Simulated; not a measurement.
# Cs2O4N8C2, a composed functional: a self-consistent calculation at fixed positions

Program: an electronic-structure code (development build), plane waves with its own PAW datasets. The cell is disordered. It was generated, and needn't be a real material.

## Input

Lengths are in Å, energies in eV and positions fractional. Keys for the starting density, mixing and convergence are left out.

```yaml
crystal:
  lattice:
    - [6.120525, -0.164342, -1.099727]
    - [-0.464839, 6.333617, -1.586374]
    - [-0.528572, 0.633717, 6.993268]
  atoms:
    - { symbol: Cs, position: [0.518962, 0.765696, 0.718954] }
    - { symbol: Cs, position: [0.295494, 0.185644, 0.290136] }
    - { symbol: O, position: [0.978766, 0.788388, 0.596956] }
    - { symbol: O, position: [0.592315, 0.733391, 0.176601] }
    - { symbol: O, position: [0.907693, 0.067613, 0.561615] }
    - { symbol: O, position: [0.635511, 0.393777, 0.088509] }
    - { symbol: "N", position: [0.709267, 0.318195, 0.676651] }
    - { symbol: "N", position: [0.724682, 0.075902, 0.132613] }
    - { symbol: "N", position: [0.302533, 0.187347, 0.834678] }
    - { symbol: "N", position: [0.944957, 0.186844, 0.859104] }
    - { symbol: "N", position: [0.043603, 0.900308, 0.880232] }
    - { symbol: "N", position: [0.149942, 0.623513, 0.931623] }
    - { symbol: "N", position: [0.965192, 0.510838, 0.096176] }
    - { symbol: "N", position: [0.021594, 0.566563, 0.394842] }
    - { symbol: C, position: [0.999326, 0.373426, 0.59636] }
    - { symbol: C, position: [0.91253, 0.838615, 0.313439] }
kpoints:
  mp_grid: { grid: [3, 3, 3], shift: [0.0, 0.0, 0.0] }
magnetization:
  spin_polarized: false
scf:
  occupations: { method: gaussian, width: 0.0163 }
  lower_state_search: "off"
hamiltonian:
  pseudopotentials: { kind: paw }
  xc: { exchange: { pbe: 0.6, b88: 0.4 }, correlation: lyp }
basis:
  ecutwfc: 420
```

## Result

- Free energy: -17153.7205 eV per cell, -1072.1075 eV per atom (its zero depends on the PAW datasets)
- Energy extrapolated to zero smearing: -17153.7197 eV per cell
- Valence electrons: 90
- k-points at the start of the run: 14
- Spin: not polarised

Electrons near each atom are the smooth valence density's integral over a sphere (radii in Å: Cs 1.40, O 0.95, N 1.02, C 1.06). The spheres may overlap, only waves up to 11 Å⁻¹ are summed, and the values aren't ionic charges.

| Atom | Electrons |
|---|---|
| Cs 1 | 6.68 |
| Cs 2 | 6.69 |
| O 3 | 5.29 |
| O 4 | 5.21 |
| O 5 | 5.25 |
| O 6 | 5.14 |
| N 7 | 4.19 |
| N 8 | 4.09 |
| N 9 | 4.08 |
| N 10 | 4.14 |
| N 11 | 4.19 |
| N 12 | 4.14 |
| N 13 | 4.14 |
| N 14 | 4.26 |
| C 15 | 2.96 |
| C 16 | 2.97 |

Long-wave Fourier components of the smooth valence density, as its integral over the cell times exp(-iG·r), in electrons:

| h k l | d, Å | Re | Im |
|---|---|---|---|
| 0 0 1 | 6.719 | 4.16 | 3.91 |
| 0 1 0 | 6.445 | 1.58 | -0.35 |
| 1 0 0 | 5.994 | 16.0 | 8.79 |
| 1 0 -1 | 5.204 | -11.2 | -6.95 |
| 0 1 -1 | 5.096 | -4.72 | -7.29 |
| 1 -1 0 | 4.610 | 1.37 | -1.58 |
| 0 1 1 | 4.306 | -3.06 | 2.73 |
| 1 1 0 | 4.197 | 1.12 | 2.45 |
| 1 1 -1 | 4.147 | -1.65 | -15.0 |
| 1 0 1 | 3.983 | -4.70 | 5.42 |
| 1 -1 -1 | 3.957 | 0.35 | 0.34 |
| 1 -1 1 | 3.663 | -5.55 | -2.39 |
| 0 0 2 | 3.360 | -3.47 | -9.06 |
| 1 0 -2 | 3.327 | -7.29 | -6.30 |

This state isn't known to be the ground state.
